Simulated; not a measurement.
# O8Li2Fe2P2, LDA +U: a self-consistent calculation at fixed positions

Program: an electronic-structure code (development build), plane waves with its own PAW datasets. The cell is strained, with displaced atoms. It was generated, and needn't be a real material.

## Input

Lengths are in Å, energies in eV and positions fractional. Keys for the starting density, mixing and convergence are left out.

```yaml
crystal:
  lattice:
    - [2.577064, 4.186911, -0.032798]
    - [2.713901, -4.278445, -0.113471]
    - [0.163094, -0.060172, -5.991131]
  atoms:
    - { symbol: O, position: [0.685254, 0.760613, 0.747155] }
    - { symbol: O, position: [0.309155, 0.243119, 0.25323] }
    - { symbol: O, position: [0.761471, 0.697888, 0.24795] }
    - { symbol: O, position: [0.238871, 0.308408, 0.745556] }
    - { symbol: Li, position: [0.679023, 0.321099, 0.742614] }
    - { symbol: Li, position: [0.318035, 0.672285, 0.246422] }
    - { symbol: Fe, position: [0.005709, 0.997006, 0.997713], spin: 4.0 }
    - { symbol: Fe, position: [0.007057, 0.003291, 0.503161], spin: -4.0 }
    - { symbol: P, position: [0.349395, 0.654104, 0.747291] }
    - { symbol: P, position: [0.643621, 0.362846, 0.242881] }
    - { symbol: O, position: [0.232616, 0.752437, 0.956089] }
    - { symbol: O, position: [0.759129, 0.241344, 0.453361] }
    - { symbol: O, position: [0.760092, 0.250573, 0.040241] }
    - { symbol: O, position: [0.246236, 0.750677, 0.541983] }
kpoints:
  mp_grid: { grid: [4, 4, 3], shift: [0.0, 0.0, 0.5] }
magnetization:
  spin_polarized: true
scf:
  occupations: { method: fermi_dirac }
hamiltonian:
  pseudopotentials: { kind: paw }
  xc: lda
  hubbard:
    projectors: all-electron-ortho-atomic
    sites: [{ species: Fe, l: d, u_eff: 3.93 }]
basis:
  ecutwfc: 420
```

## Result

- Free energy: -15141.7814 eV per cell, -1081.5558 eV per atom (its zero depends on the PAW datasets)
- Energy extrapolated to zero smearing: -15141.7814 eV per cell
- Valence electrons: 96
- k-points at the start of the run: 26
- Spin: collinear
- Total spin moment of the cell: about 0.0 μB

Electrons near each atom are the smooth valence density's integral over a sphere (radii in Å: O 0.95, Li 1.40, Fe 1.40, P 1.39). The spheres may overlap, only waves up to 11 Å⁻¹ are summed, and the values aren't ionic charges. The spin moments are the program's own, from other spheres that don't overlap.

| Atom | Electrons | Spin moment, μB |
|---|---|---|
| O 1 | 5.97 | 0.00 |
| O 2 | 5.99 | 0.00 |
| O 3 | 5.92 | 0.01 |
| O 4 | 5.88 | 0.00 |
| Li 5 | 3.57 | 0.00 |
| Li 6 | 3.59 | 0.00 |
| Fe 7 | 15.56 | 3.36 |
| Fe 8 | 15.56 | -3.37 |
| P 9 | 10.01 | 0.00 |
| P 10 | 9.72 | 0.00 |
| O 11 | 5.90 | 0.03 |
| O 12 | 5.86 | -0.03 |
| O 13 | 5.86 | 0.02 |
| O 14 | 5.97 | -0.02 |

Long-wave Fourier components of the smooth valence density, as its integral over the cell times exp(-iG·r), in electrons:

| h k l | d, Å | Re | Im |
|---|---|---|---|
| 0 0 1 | 5.984 | -0.22 | 0.47 |
| 0 1 0 | 4.548 | 18.6 | 0.14 |
| 1 0 0 | 4.417 | 19.3 | -1.18 |
| 1 -1 0 | 4.230 | 20.0 | -0.52 |
| 0 1 1 | 3.724 | -6.09 | 1.21 |
| 1 0 1 | 3.616 | 6.30 | 0.69 |
| 0 1 -1 | 3.526 | 5.39 | 0.09 |
| 1 0 -1 | 3.494 | -5.13 | 0.08 |
| 1 -1 -1 | 3.484 | 8.07 | -1.12 |
| 1 -1 1 | 3.425 | -8.40 | -1.23 |
| 0 0 2 | 2.992 | 13.3 | -0.52 |
| 1 1 0 | 2.642 | 27.5 | -0.54 |
| 0 1 2 | 2.567 | 26.1 | 0.27 |
| 1 -2 0 | 2.522 | 22.4 | -0.69 |

This state isn't known to be the ground state.
